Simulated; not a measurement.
# Ni2O2, r2SCAN +U: a self-consistent calculation at fixed positions

Program: an electronic-structure code (development build), plane waves with its own PAW datasets. The cell is a known structure type with other elements put in, at an estimated volume. It was generated, and needn't be a real material.

## Input

Lengths are in Å, energies in eV and positions fractional. Keys for the starting density, mixing and convergence are left out.

```yaml
crystal:
  lattice:
    - [2.08729871, 2.08729871, 0.0]
    - [-2.08729871, 2.08729871, 0.0]
    - [0.0, 0.0, 4.17459742]
  atoms:
    - { symbol: Ni, position: [0.0, 0.0, 0.0], spin: 2.0 }
    - { symbol: Ni, position: [0.5, 0.5, 0.5], spin: 2.0 }
    - { symbol: O, position: [0.0, 0.0, 0.5] }
    - { symbol: O, position: [0.5, 0.5, 0.0] }
kpoints:
  mp_grid: { grid: [6, 6, 4], shift: [0.5, 0.5, 0.0] }
magnetization:
  spin_polarized: true
scf:
  occupations: { method: fermi_dirac, width: 0.0625 }
hamiltonian:
  pseudopotentials: { kind: paw }
  xc: r2scan
  hubbard:
    projectors: all-electron-ortho-atomic
    sites: [{ species: Ni, l: d, u_eff: 5.91 }]
basis:
  ecutwfc: 500
```

## Result

- Free energy: -12825.4134 eV per cell, -3206.3534 eV per atom (its zero depends on the PAW datasets)
- Energy extrapolated to zero smearing: -12825.4134 eV per cell
- Valence electrons: 48
- k-points at the start of the run: 18
- Spin: collinear
- Total spin moment of the cell: about 4.0 μB

Electrons near each atom are the smooth valence density's integral over a sphere (radii in Å: Ni 1.38, O 0.95). The spheres may overlap, only waves up to 11 Å⁻¹ are summed, and the values aren't ionic charges. The spin moments are the program's own, from other spheres that don't overlap.

| Atom | Electrons | Spin moment, μB |
|---|---|---|
| Ni 1 | 17.60 | 1.77 |
| Ni 2 | 17.60 | 1.77 |
| O 3 | 5.80 | 0.17 |
| O 4 | 5.80 | 0.17 |

Long-wave Fourier components of the smooth valence density, as its integral over the cell times exp(-iG·r), in electrons:

| h k l | d, Å | Re | Im |
|---|---|---|---|
| 0 1 1 | 2.410 | 16.3 | 0.00 |
| 0 1 -1 | 2.410 | 16.3 | 0.00 |
| 1 0 1 | 2.410 | 16.3 | 0.00 |
| 1 0 -1 | 2.410 | 16.3 | 0.00 |
| 0 0 2 | 2.087 | 28.1 | 0.00 |
| 1 1 0 | 2.087 | 28.1 | 0.00 |
| 1 -1 0 | 2.087 | 28.1 | 0.00 |
| 0 2 0 | 1.476 | 18.9 | 0.00 |
| 1 1 2 | 1.476 | 18.9 | 0.00 |
| 1 1 -2 | 1.476 | 18.9 | 0.00 |
| 1 -1 2 | 1.476 | 18.9 | 0.00 |
| 1 -1 -2 | 1.476 | 18.9 | 0.00 |
| 2 0 0 | 1.476 | 18.9 | 0.00 |
| 0 1 3 | 1.259 | 10.0 | 0.00 |

This state isn't known to be the ground state.
